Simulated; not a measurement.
# Bi2O6Al2, Hartree-Fock: a self-consistent calculation at fixed positions

Program: an electronic-structure code (development build), plane waves with its own PAW datasets. The cell matches entry 4002369 of the Crystallography Open Database, at 0.985 times its volume per atom.

## Input

Lengths are in Å, energies in eV and positions fractional. Keys for the starting density, mixing and convergence are left out.

```yaml
crystal:
  lattice:
    - [2.6746, 4.632539, 0.0]
    - [-2.6746, 4.632539, 0.0]
    - [0.0, -3.088359, 4.442641]
  atoms:
    - { symbol: Bi, position: [0.0, 0.0, 0.0] }
    - { symbol: Bi, position: [0.5, 0.5, 0.5] }
    - { symbol: O, position: [0.4907, 0.4354, 0.8743] }
    - { symbol: O, position: [0.9482, 0.4907, 0.8743] }
    - { symbol: O, position: [0.4354, 0.9482, 0.8743] }
    - { symbol: O, position: [0.4482, 0.9354, 0.3743] }
    - { symbol: O, position: [0.9354, 0.9907, 0.3743] }
    - { symbol: O, position: [0.9907, 0.4482, 0.3743] }
    - { symbol: Al, position: [0.2222, 0.2222, 0.6666] }
    - { symbol: Al, position: [0.7222, 0.7222, 0.1666] }
kpoints:
  mp_grid: { grid: [3, 3, 2], shift: [0, 0, 0] }
magnetization:
  spin_polarized: false
scf:
  occupations: { method: fermi_dirac }
hamiltonian:
  pseudopotentials: { kind: paw }
  xc: hf
basis:
  ecutwfc: 420
```

## Result

The hybrid ran on the mesh above. Its free energy and density were then corrected to a 4×4×4 mesh, by adding the change that a PBE run showed between the two meshes.

- Free energy: -28935.0274 eV per cell, -2893.5027 eV per atom (its zero depends on the PAW datasets)
- Valence electrons: 72
- k-points at the start of the run: 8
- Spin: not polarised

Electrons near each atom are the smooth valence density's integral over a sphere (radii in Å: Bi 1.40, O 0.95, Al 1.40). The spheres may overlap, only waves up to 11 Å⁻¹ are summed, and the values aren't ionic charges.

| Atom | Electrons |
|---|---|
| Bi 1 | 12.51 |
| Bi 2 | 12.51 |
| O 3 | 5.93 |
| O 4 | 5.93 |
| O 5 | 5.93 |
| O 6 | 5.93 |
| O 7 | 5.93 |
| O 8 | 5.93 |
| Al 9 | 3.83 |
| Al 10 | 3.83 |

Long-wave Fourier components of the smooth valence density, as its integral over the cell times exp(-iG·r), in electrons:

| h k l | d, Å | Re | Im |
|---|---|---|---|
| 0 1 -1 | 3.804 | 9.30 | 6.66 |
| 1 0 -1 | 3.804 | 9.30 | 6.66 |
| 1 1 0 | 3.804 | 9.30 | -6.66 |
| 0 1 1 | 2.705 | 9.25 | -6.23 |
| 1 0 1 | 2.705 | 9.25 | -6.23 |
| 1 1 -2 | 2.705 | 9.24 | 6.23 |
| 1 -1 0 | 2.675 | 5.52 | 0.00 |
| 1 2 -1 | 2.675 | 5.52 | 0.00 |
| 2 1 -1 | 2.675 | 5.52 | 0.00 |
| 1 -1 1 | 2.291 | 3.63 | -3.55 |
| 1 -1 -1 | 2.291 | -3.63 | -3.55 |
| 1 2 -2 | 2.291 | -3.63 | -3.55 |
| 2 1 -2 | 2.291 | 3.63 | 3.55 |
| 1 2 0 | 2.291 | 3.63 | -3.55 |

This state isn't known to be the ground state.
